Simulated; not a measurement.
# Nb2O6Li2, r2SCAN: a self-consistent calculation at fixed positions

Program: an electronic-structure code (development build), plane waves with its own PAW datasets. The cell is strained, with displaced atoms. It was generated, and needn't be a real material.

## Input

Lengths are in Å, energies in eV and positions fractional. Keys for the starting density, mixing and convergence are left out.

```yaml
crystal:
  lattice:
    - [5.322477, 0.077094, 0.02177]
    - [-2.594473, 4.587346, 0.066094]
    - [-2.619442, 1.583199, 4.656652]
  atoms:
    - { symbol: Nb, position: [0.004188, 0.006506, 0.994995] }
    - { symbol: Nb, position: [0.496127, 0.496007, 0.493973] }
    - { symbol: O, position: [0.101087, 0.305793, 0.150642] }
    - { symbol: O, position: [0.699056, 0.630241, 0.169928] }
    - { symbol: O, position: [0.363112, 0.90076, 0.158427] }
    - { symbol: O, position: [0.186894, 0.392081, 0.656736] }
    - { symbol: O, position: [0.871499, 0.812653, 0.672847] }
    - { symbol: O, position: [0.594522, 0.144352, 0.648055] }
    - { symbol: Li, position: [0.236324, 0.773775, 0.680253] }
    - { symbol: Li, position: [0.715608, 0.267911, 0.178037] }
kpoints:
  mp_grid: { grid: [4, 4, 4], shift: [0.5, 0.0, 0.0] }
magnetization:
  spin_polarized: false
scf:
  occupations: { method: gaussian, width: 0.0706 }
  lower_state_search: "off"
hamiltonian:
  pseudopotentials: { kind: paw }
  xc: r2scan
basis:
  ecutwfc: 500
```

## Result

- Free energy: -12959.4555 eV per cell, -1295.9455 eV per atom (its zero depends on the PAW datasets)
- Energy extrapolated to zero smearing: -12959.4555 eV per cell
- Valence electrons: 68
- k-points at the start of the run: 32
- Spin: not polarised

Electrons near each atom are the smooth valence density's integral over a sphere (radii in Å: Nb 1.40, O 0.95, Li 1.40). The spheres may overlap, only waves up to 11 Å⁻¹ are summed, and the values aren't ionic charges.

| Atom | Electrons |
|---|---|
| Nb 1 | 11.63 |
| Nb 2 | 11.58 |
| O 3 | 5.73 |
| O 4 | 5.72 |
| O 5 | 5.74 |
| O 6 | 5.73 |
| O 7 | 5.68 |
| O 8 | 5.77 |
| Li 9 | 3.21 |
| Li 10 | 3.28 |

Long-wave Fourier components of the smooth valence density, as its integral over the cell times exp(-iG·r), in electrons:

| h k l | d, Å | Re | Im |
|---|---|---|---|
| 0 0 1 | 4.640 | 0.01 | -0.09 |
| 1 0 0 | 4.459 | 0.22 | -0.71 |
| 0 1 0 | 4.343 | 0.09 | -1.17 |
| 1 -1 -1 | 4.342 | 0.56 | -0.05 |
| 0 1 1 | 3.912 | 15.0 | 3.72 |
| 1 0 -1 | 3.836 | 14.9 | -4.02 |
| 1 -1 0 | 3.794 | 14.6 | 1.97 |
| 1 0 1 | 2.822 | 12.4 | 2.22 |
| 1 -1 -2 | 2.779 | 9.99 | -1.83 |
| 0 1 -1 | 2.736 | 11.0 | -1.76 |
| 1 1 0 | 2.700 | 3.49 | -0.20 |
| 2 -1 -1 | 2.660 | 3.87 | -0.59 |
| 1 -2 -1 | 2.634 | 2.55 | -0.89 |
| 0 1 2 | 2.421 | -1.09 | -2.07 |

This state isn't known to be the ground state.
